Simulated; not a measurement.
# Si4Be4Pt4, a composed functional: a self-consistent calculation at fixed positions

Program: an electronic-structure code (development build), plane waves with its own PAW datasets. The cell is a known structure type with other elements put in, then strained and with its atoms displaced. It was generated, and needn't be a real material.

## Input

Lengths are in Å, energies in eV and positions fractional. Keys for the starting density, mixing and convergence are left out.

```yaml
crystal:
  lattice:
    - [6.009603, 0.028063, 0.00171]
    - [0.016639, 3.618923, -0.008993]
    - [0.00196, -0.017385, 6.938568]
  atoms:
    - { symbol: Si, position: [0.72625, 0.17789, 0.639266] }
    - { symbol: Si, position: [0.714645, 0.754209, 0.126268] }
    - { symbol: Si, position: [0.262952, 0.305456, 0.868775] }
    - { symbol: Si, position: [0.29257, 0.790728, 0.371439] }
    - { symbol: Be, position: [0.0543, 0.195433, 0.170329] }
    - { symbol: Be, position: [0.491254, 0.700042, 0.675483] }
    - { symbol: Be, position: [0.514447, 0.2963, 0.333788] }
    - { symbol: Be, position: [0.954284, 0.731928, 0.83126] }
    - { symbol: Pt, position: [0.107259, 0.264201, 0.564532] }
    - { symbol: Pt, position: [0.368326, 0.774927, 0.06605] }
    - { symbol: Pt, position: [0.63432, 0.225235, 0.940881] }
    - { symbol: Pt, position: [0.866868, 0.798486, 0.426884] }
kpoints:
  mp_grid: { grid: [3, 5, 3], shift: [0.5, 0.0, 0.0] }
magnetization:
  spin_polarized: false
scf:
  occupations: { method: fermi_dirac }
  lower_state_search: "off"
hamiltonian:
  pseudopotentials: { kind: paw }
  xc: { exchange: b88, correlation: none }
basis:
  ecutwfc: 420
```

## Result

- Free energy: -52576.0687 eV per cell, -4381.3391 eV per atom (its zero depends on the PAW datasets)
- Energy extrapolated to zero smearing: -52575.9882 eV per cell
- Valence electrons: 96
- k-points at the start of the run: 23
- Spin: not polarised

Electrons near each atom are the smooth valence density's integral over a sphere (radii in Å: Si 1.40, Be 1.31, Pt 1.40). The spheres may overlap, only waves up to 11 Å⁻¹ are summed, and the values aren't ionic charges.

| Atom | Electrons |
|---|---|
| Si 1 | 4.55 |
| Si 2 | 4.81 |
| Si 3 | 4.30 |
| Si 4 | 4.20 |
| Be 5 | 1.72 |
| Be 6 | 1.96 |
| Be 7 | 1.97 |
| Be 8 | 1.72 |
| Pt 9 | 17.54 |
| Pt 10 | 17.92 |
| Pt 11 | 17.87 |
| Pt 12 | 17.60 |

Long-wave Fourier components of the smooth valence density, as its integral over the cell times exp(-iG·r), in electrons:

| h k l | d, Å | Re | Im |
|---|---|---|---|
| 0 0 1 | 6.939 | 0.59 | -1.20 |
| 1 0 0 | 6.009 | -0.51 | 2.03 |
| 1 0 1 | 4.544 | -34.5 | 0.07 |
| 1 0 -1 | 4.541 | -33.6 | -1.95 |
| 0 1 0 | 3.619 | 6.92 | -0.26 |
| 0 0 2 | 3.469 | 30.9 | 0.15 |
| 0 1 -1 | 3.215 | -19.3 | 3.02 |
| 0 1 1 | 3.202 | 20.2 | -1.96 |
| 1 1 0 | 3.113 | 0.62 | 1.75 |
| 1 -1 0 | 3.087 | -1.59 | 5.74 |
| 1 0 2 | 3.005 | -18.7 | 0.93 |
| 2 0 0 | 3.005 | -3.19 | 0.11 |
| 1 0 -2 | 3.004 | 18.8 | 0.55 |
| 1 1 -1 | 2.844 | 21.1 | -0.14 |

This state isn't known to be the ground state.
